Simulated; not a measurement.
# Co2F6, PBE +U with spin-orbit coupling: a self-consistent calculation at fixed positions

Program: an electronic-structure code (development build), plane waves with its own PAW datasets. The cell is a known structure type with other elements put in, at an estimated volume. It was generated, and needn't be a real material.

## Input

Lengths are in Å, energies in eV and positions fractional. Keys for the starting density, mixing and convergence are left out.

```yaml
crystal:
  lattice:
    - [2.238167, -1.586464, -4.028758]
    - [0.0, 2.743409, -4.028758]
    - [3.069118, 1.586464, 4.028758]
  atoms:
    - { symbol: Co, position: [0.0, 0.0, 0.0], spin: 3, spin_axis: [0.45919, -0.32549, -0.82656] }
    - { symbol: Co, position: [0.5, 0.5, 0.5], spin: 3, spin_axis: [0.45919, -0.32549, -0.82656] }
    - { symbol: F, position: [0.9, 0.6, 0.75] }
    - { symbol: F, position: [0.25, 0.9, 0.75] }
    - { symbol: F, position: [0.6, 0.25, 0.75] }
    - { symbol: F, position: [0.1, 0.4, 0.25] }
    - { symbol: F, position: [0.75, 0.1, 0.25] }
    - { symbol: F, position: [0.4, 0.75, 0.25] }
kpoints:
  mp_grid: { grid: [5, 5, 4], shift: [0.5, 0.5, 0.5] }
magnetization:
  noncollinear: true
  spin_orbit: true
scf:
  occupations: { method: cold, width: 0.0429 }
hamiltonian:
  pseudopotentials: { kind: paw_fr }
  xc: pbe
  hubbard:
    projectors: all-electron-ortho-atomic
    sites: [{ species: Co, l: d, u_eff: 3.07 }]
basis:
  ecutwfc: 420
```

## Result

- Free energy: -15097.9368 eV per cell, -1887.2421 eV per atom (its zero depends on the PAW datasets)
- Energy extrapolated to zero smearing: -15097.9368 eV per cell
- Valence electrons: 76
- k-points at the start of the run: 50
- Spin: spinor wavefunctions
- Total spin moment of the cell: about (-0.1, 0.2, 0.0) μB

Electrons near each atom are the smooth valence density's integral over a sphere (radii in Å: Co 1.39, F 0.96). The spheres may overlap, only waves up to 11 Å⁻¹ are summed, and the values aren't ionic charges. The spin moments are the program's own, under a smooth weight round each atom that overlaps its neighbours', so an atom can show some of a neighbour's spin and they needn't add up to the total.

| Atom | Electrons | Spin moment (x, y, z), μB |
|---|---|---|
| Co 1 | 16.83 | 2.54, 1.39, 1.03 |
| Co 2 | 16.83 | -2.61, -1.25, -1.03 |
| F 3 | 6.70 | -0.01, 0.01, 0.00 |
| F 4 | 6.70 | 0.03, 0.03, 0.01 |
| F 5 | 6.70 | -0.04, -0.01, -0.01 |
| F 6 | 6.70 | -0.01, 0.01, 0.00 |
| F 7 | 6.70 | 0.03, 0.03, 0.01 |
| F 8 | 6.70 | -0.04, -0.01, -0.01 |

Eigenvalues of the Hubbard occupation matrices (spin and orbital together):

- Co 1 3d: 0.12 0.13 0.26 0.30 0.99 0.99 1.00 1.00 1.00 1.00
- Co 2 3d: 0.12 0.13 0.26 0.30 0.99 0.99 1.00 1.00 1.00 1.00

Long-wave Fourier components of the smooth valence density, as its integral over the cell times exp(-iG·r), in electrons:

| h k l | d, Å | Re | Im |
|---|---|---|---|
| 0 1 0 | 4.029 | 0.02 | 0.00 |
| 1 0 0 | 4.029 | -0.02 | 0.00 |
| 0 1 -1 | 3.579 | 28.3 | 0.00 |
| 1 1 0 | 3.579 | 28.3 | 0.00 |
| 1 0 -1 | 3.579 | 28.3 | 0.00 |
| 0 1 1 | 2.636 | 21.1 | 0.00 |
| 1 0 1 | 2.636 | 21.1 | 0.00 |
| 1 1 -2 | 2.636 | 21.0 | 0.00 |
| 1 -1 0 | 2.437 | 7.67 | 0.00 |
| 1 2 -1 | 2.437 | 7.61 | 0.00 |
| 2 1 -1 | 2.437 | 7.61 | 0.00 |
| 0 1 -2 | 2.274 | -0.13 | 0.00 |
| 1 0 -2 | 2.274 | 0.13 | 0.00 |
| 0 0 2 | 2.250 | -5.97 | 0.00 |

This state isn't known to be the ground state.
